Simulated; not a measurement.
# H2Y2C, PBEsol: a self-consistent calculation at fixed positions

Program: an electronic-structure code (development build), plane waves with its own PAW datasets. The cell is strained, with displaced atoms. It was generated, and needn't be a real material.

## Input

Lengths are in Å, energies in eV and positions fractional. Keys for the starting density, mixing and convergence are left out.

```yaml
crystal:
  lattice:
    - [1.793164, 3.165608, 0.024411]
    - [-1.867353, 3.208441, 0.02758]
    - [-0.005199, 0.049245, 6.100874]
  atoms:
    - { symbol: H, position: [0.341428, 0.370076, 0.60606] }
    - { symbol: H, position: [0.685682, 0.637619, 0.407937] }
    - { symbol: "Y", position: [0.326099, 0.346805, 0.239714] }
    - { symbol: "Y", position: [0.686081, 0.663643, 0.789519] }
    - { symbol: C, position: [0.977147, 0.985725, 0.006804] }
kpoints:
  mp_grid: { grid: [6, 6, 3], shift: [0.5, 0.0, 0.0] }
magnetization:
  spin_polarized: false
scf:
  occupations: { method: fermi_dirac }
  lower_state_search: "off"
hamiltonian:
  pseudopotentials: { kind: paw }
  xc: pbesol
basis:
  ecutwfc: 420
```

## Result

- Free energy: -7870.8696 eV per cell, -1574.1739 eV per atom (its zero depends on the PAW datasets)
- Energy extrapolated to zero smearing: -7870.8593 eV per cell
- Valence electrons: 28
- k-points at the start of the run: 54
- Spin: not polarised

Electrons near each atom are the smooth valence density's integral over a sphere (radii in Å: H 0.66, Y 1.40, C 1.06). The spheres may overlap, only waves up to 11 Å⁻¹ are summed, and the values aren't ionic charges.

| Atom | Electrons |
|---|---|
| H 1 | 0.65 |
| H 2 | 0.65 |
| Y 3 | 8.93 |
| Y 4 | 8.95 |
| C 5 | 3.63 |

Long-wave Fourier components of the smooth valence density, as its integral over the cell times exp(-iG·r), in electrons:

| h k l | d, Å | Re | Im |
|---|---|---|---|
| 0 0 1 | 6.100 | 4.98 | -0.34 |
| 0 1 0 | 3.206 | -4.61 | 0.48 |
| 1 1 0 | 3.186 | -3.92 | 1.14 |
| 1 0 0 | 3.142 | -2.90 | 0.64 |
| 0 0 2 | 3.050 | -7.05 | 1.60 |
| 0 1 1 | 2.849 | -5.24 | 1.15 |
| 1 1 1 | 2.843 | 9.28 | -0.66 |
| 0 1 -1 | 2.827 | 9.75 | 0.76 |
| 1 1 -1 | 2.805 | -5.58 | 0.35 |
| 1 0 1 | 2.801 | -5.71 | 1.28 |
| 1 0 -1 | 2.786 | 9.99 | 0.87 |
| 1 1 2 | 2.221 | 7.37 | -1.23 |
| 0 1 2 | 2.220 | 2.23 | -0.28 |
| 0 1 -2 | 2.200 | 7.14 | 1.08 |

This state isn't known to be the ground state.
